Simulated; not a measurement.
# TmCOF, PBE: a self-consistent calculation at fixed positions

Program: an electronic-structure code (development build), plane waves with its own PAW datasets. The system is an isolated atom, molecule or cluster in a periodic box.

## Input

Lengths are in Å, energies in eV and positions fractional. Keys for the starting density, mixing and convergence are left out.

```yaml
crystal:
  lattice:
    - [15.553913, 0.0, 0.0]
    - [0.0, 15.553913, 0.0]
    - [0.0, 0.0, 15.553913]
  atoms:
    - { symbol: Tm, position: [0.5, 0.5, 0.5] }
    - { symbol: C, position: [0.5, 0.5, 0.660902923] }
    - { symbol: O, position: [0.5, 0.5, 0.734839302] }
    - { symbol: F, position: [0.5, 0.5, 0.34139287] }
kpoints:
  mp_grid: { grid: [1, 1, 1], shift: [0.0, 0.0, 0.0] }
magnetization:
  spin_polarized: false
scf:
  occupations: { method: fermi_dirac }
  lower_state_search: "off"
hamiltonian:
  pseudopotentials: { kind: paw }
  xc: pbe
basis:
  ecutwfc: 420
```

## Result

- Free energy: -14535.7191 eV per cell, -3633.9298 eV per atom (its zero depends on the PAW datasets)
- Energy extrapolated to zero smearing: -14535.4974 eV per cell
- Valence electrons: 40
- k-points at the start of the run: 1
- Spin: not polarised

Electrons near each atom are the smooth valence density's integral over a sphere (radii in Å: Tm 1.40, C 1.06, O 0.95, F 0.96). The spheres may overlap, only waves up to 11 Å⁻¹ are summed, and the values aren't ionic charges.

| Atom | Electrons |
|---|---|
| Tm 1 | 20.80 |
| C 2 | 4.75 |
| O 3 | 5.96 |
| F 4 | 6.60 |

Long-wave Fourier components of the smooth valence density, as its integral over the cell times exp(-iG·r), in electrons:

| h k l | d, Å | Re | Im |
|---|---|---|---|
| 0 0 1 | 15.554 | -28.6 | 3.05 |
| 0 1 0 | 15.554 | -39.4 | 0.00 |
| 1 0 0 | 15.554 | -39.4 | 0.00 |
| 0 1 1 | 10.998 | 28.2 | -2.97 |
| 0 1 -1 | 10.998 | 28.2 | 2.97 |
| 1 0 1 | 10.998 | 28.2 | -2.97 |
| 1 0 -1 | 10.998 | 28.2 | 2.97 |
| 1 1 0 | 10.998 | 38.8 | 0.00 |
| 1 -1 0 | 10.998 | 38.8 | 0.00 |
| 1 1 1 | 8.980 | -27.8 | 2.89 |
| 1 1 -1 | 8.980 | -27.8 | -2.89 |
| 1 -1 1 | 8.980 | -27.8 | 2.89 |
| 1 -1 -1 | 8.980 | -27.8 | -2.89 |
| 0 0 2 | 7.777 | 10.7 | 2.09 |

This state isn't known to be the ground state.
